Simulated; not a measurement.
# La2Se2O6, PBE: a self-consistent calculation at fixed positions

Program: an electronic-structure code (development build), plane waves with its own PAW datasets. The cell is a known structure type with other elements put in, then strained and with its atoms displaced. It was generated, and needn't be a real material.

## Input

Lengths are in Å, energies in eV and positions fractional. Keys for the starting density, mixing and convergence are left out.

```yaml
crystal:
  lattice:
    - [6.66851, 0.254922, 0.116985]
    - [0.212425, 5.448144, 0.027981]
    - [-1.27791, -0.030021, 4.17825]
  atoms:
    - { symbol: La, position: [0.709491, 0.232179, 0.380452] }
    - { symbol: La, position: [0.294941, 0.740132, 0.633692] }
    - { symbol: Se, position: [0.154441, 0.240824, 0.022158] }
    - { symbol: Se, position: [0.822045, 0.73916, 0.914368] }
    - { symbol: O, position: [0.126139, 0.251414, 0.691565] }
    - { symbol: O, position: [0.901486, 0.787229, 0.355347] }
    - { symbol: O, position: [0.327701, 0.461745, 0.173275] }
    - { symbol: O, position: [0.662164, 0.993386, 0.847459] }
    - { symbol: O, position: [0.680089, 0.502302, 0.816141] }
    - { symbol: O, position: [0.32117, 0.989117, 0.164948] }
kpoints:
  mp_grid: { grid: [3, 4, 4], shift: [0.0, 0.0, 0.5] }
magnetization:
  spin_polarized: false
scf:
  occupations: { method: gaussian, width: 0.0673 }
  lower_state_search: "off"
hamiltonian:
  pseudopotentials: { kind: paw }
  xc: pbe
basis:
  ecutwfc: 420
```

## Result

- Free energy: -26841.6644 eV per cell, -2684.1664 eV per atom (its zero depends on the PAW datasets)
- Energy extrapolated to zero smearing: -26841.6555 eV per cell
- Valence electrons: 90
- k-points at the start of the run: 24
- Spin: not polarised

Electrons near each atom are the smooth valence density's integral over a sphere (radii in Å: La 1.40, Se 1.40, O 0.95). The spheres may overlap, only waves up to 11 Å⁻¹ are summed, and the values aren't ionic charges.

| Atom | Electrons |
|---|---|
| La 1 | 8.16 |
| La 2 | 8.14 |
| Se 3 | 18.31 |
| Se 4 | 16.91 |
| O 5 | 6.29 |
| O 6 | 5.64 |
| O 7 | 5.78 |
| O 8 | 5.84 |
| O 9 | 5.86 |
| O 10 | 5.80 |

Long-wave Fourier components of the smooth valence density, as its integral over the cell times exp(-iG·r), in electrons:

| h k l | d, Å | Re | Im |
|---|---|---|---|
| 1 0 0 | 6.397 | 8.09 | 0.26 |
| 0 1 0 | 5.436 | 1.65 | -0.65 |
| 1 1 0 | 4.308 | -16.8 | -0.99 |
| 0 0 1 | 4.200 | 19.8 | 5.67 |
| 1 0 -1 | 4.062 | 14.5 | -3.09 |
| 1 -1 0 | 3.994 | 18.0 | 0.84 |
| 0 1 1 | 3.337 | -6.88 | -4.98 |
| 1 1 -1 | 3.319 | -29.1 | 0.41 |
| 0 1 -1 | 3.310 | 7.16 | -0.20 |
| 2 0 0 | 3.199 | -27.3 | -1.77 |
| 1 -1 -1 | 3.192 | 23.1 | -1.74 |
| 1 0 1 | 3.137 | -5.17 | 0.03 |
| 2 0 -1 | 2.969 | -21.5 | -0.01 |
| 2 1 0 | 2.854 | -28.4 | -1.93 |

This state isn't known to be the ground state.
